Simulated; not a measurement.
# S3Ho, PBE: a self-consistent calculation at fixed positions

Program: an electronic-structure code (development build), plane waves with its own PAW datasets. The system is an isolated atom, molecule or cluster in a periodic box.

## Input

Lengths are in Å, energies in eV and positions fractional. Keys for the starting density, mixing and convergence are left out.

```yaml
crystal:
  lattice:
    - [11.674236, 0.0, 0.0]
    - [0.0, 11.674236, 0.0]
    - [0.0, 0.0, 11.674236]
  atoms:
    - { symbol: S, position: [0.582689683, 0.330025927, 0.628015643] }
    - { symbol: Ho, position: [0.5, 0.5, 0.5] }
    - { symbol: S, position: [0.681468102, 0.5, 0.359425062] }
    - { symbol: S, position: [0.582689683, 0.669974073, 0.628015643] }
kpoints:
  mp_grid: { grid: [1, 1, 1], shift: [0.0, 0.0, 0.0] }
magnetization:
  spin_polarized: false
scf:
  occupations: { method: fermi_dirac, width: 0.0303 }
  lower_state_search: "off"
hamiltonian:
  pseudopotentials: { kind: paw }
  xc: pbe
basis:
  ecutwfc: 420
```

## Result

- Free energy: -14020.0442 eV per cell, -3505.0111 eV per atom (its zero depends on the PAW datasets)
- Energy extrapolated to zero smearing: -14019.9977 eV per cell
- Valence electrons: 39
- k-points at the start of the run: 1
- Spin: not polarised

Electrons near each atom are the smooth valence density's integral over a sphere (radii in Å: S 1.32, Ho 1.40). The spheres may overlap, only waves up to 11 Å⁻¹ are summed, and the values aren't ionic charges.

| Atom | Electrons |
|---|---|
| S 1 | 4.94 |
| Ho 2 | 18.88 |
| S 3 | 4.93 |
| S 4 | 4.94 |

Long-wave Fourier components of the smooth valence density, as its integral over the cell times exp(-iG·r), in electrons:

| h k l | d, Å | Re | Im |
|---|---|---|---|
| 0 0 1 | 11.674 | -31.5 | 3.99 |
| 0 1 0 | 11.674 | -31.2 | 0.00 |
| 1 0 0 | 11.674 | -32.3 | 11.4 |
| 0 1 1 | 8.255 | 26.2 | 0.36 |
| 0 1 -1 | 8.255 | 26.2 | -0.36 |
| 1 0 1 | 8.255 | 27.2 | -12.3 |
| 1 0 -1 | 8.255 | 27.2 | -1.99 |
| 1 1 0 | 8.255 | 26.0 | -7.84 |
| 1 -1 0 | 8.255 | 26.0 | -7.84 |
| 1 1 1 | 6.740 | -24.8 | 6.41 |
| 1 1 -1 | 6.740 | -21.0 | 3.38 |
| 1 -1 1 | 6.740 | -24.8 | 6.41 |
| 1 -1 -1 | 6.740 | -21.0 | 3.38 |
| 0 0 2 | 5.837 | 16.7 | -5.09 |

This state isn't known to be the ground state.
